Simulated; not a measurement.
# Co2Sb2S2, PBE with spin-orbit coupling: a self-consistent calculation at fixed positions

Program: an electronic-structure code (development build), plane waves with its own PAW datasets. The cell matches entry 9004093 of the Crystallography Open Database, at 1.009 times its volume per atom.

## Input

Lengths are in Å, energies in eV and positions fractional. Keys for the starting density, mixing and convergence are left out.

```yaml
crystal:
  lattice:
    - [4.8881283, 0.0, 0.0]
    - [0.0, 5.87016762, 0.0]
    - [0.0, 0.0, 3.61920109]
  atoms:
    - { symbol: Co, position: [0.2806, 0.0, 0.0], spin: 3, spin_axis: [0.0, 0.0, 1.0] }
    - { symbol: Co, position: [0.7194, 0.5, 0.5], spin: 3, spin_axis: [0.0, 0.0, 1.0] }
    - { symbol: Sb, position: [0.0412, 0.374, 0.0] }
    - { symbol: Sb, position: [0.9588, 0.874, 0.5] }
    - { symbol: S, position: [0.454, 0.6337, 0.0] }
    - { symbol: S, position: [0.546, 0.1337, 0.5] }
kpoints:
  mp_grid: { grid: [4, 3, 5], shift: [0.5, 0.5, 0.5] }
magnetization:
  noncollinear: true
  spin_orbit: true
scf:
  occupations: { method: fermi_dirac }
hamiltonian:
  pseudopotentials: { kind: paw_fr }
  xc: pbe
basis:
  ecutwfc: 420
```

## Result

- Free energy: -25032.8490 eV per cell, -4172.1415 eV per atom (its zero depends on the PAW datasets)
- Energy extrapolated to zero smearing: -25032.8277 eV per cell
- Valence electrons: 76
- k-points at the start of the run: 24
- Spin: spinor wavefunctions, with every site's spin moment under 0.01 μB

Electrons near each atom are the smooth valence density's integral over a sphere (radii in Å: Co 1.39, Sb 1.40, S 1.32). The spheres may overlap, only waves up to 11 Å⁻¹ are summed, and the values aren't ionic charges.

| Atom | Electrons |
|---|---|
| Co 1 | 17.09 |
| Co 2 | 17.09 |
| Sb 3 | 13.22 |
| Sb 4 | 13.22 |
| S 5 | 5.43 |
| S 6 | 5.43 |

Long-wave Fourier components of the smooth valence density, as its integral over the cell times exp(-iG·r), in electrons:

| h k l | d, Å | Re | Im |
|---|---|---|---|
| 1 0 0 | 4.888 | 8.91 | 0.00 |
| 1 1 0 | 3.756 | -2.30 | -22.3 |
| 1 -1 0 | 3.756 | 2.30 | -22.3 |
| 0 1 1 | 3.081 | 9.31 | -8.87 |
| 0 1 -1 | 3.081 | 9.31 | -8.87 |
| 0 2 0 | 2.935 | 24.2 | 12.4 |
| 1 0 1 | 2.909 | 0.00 | -30.2 |
| 1 0 -1 | 2.909 | 0.00 | -30.2 |
| 1 1 1 | 2.606 | -12.5 | -13.5 |
| 1 1 -1 | 2.606 | -12.5 | -13.5 |
| 1 -1 1 | 2.606 | -12.5 | 13.5 |
| 1 -1 -1 | 2.606 | -12.5 | 13.5 |
| 1 2 0 | 2.516 | -4.06 | 18.0 |
| 1 -2 0 | 2.516 | -4.06 | -18.0 |

This state isn't known to be the ground state.
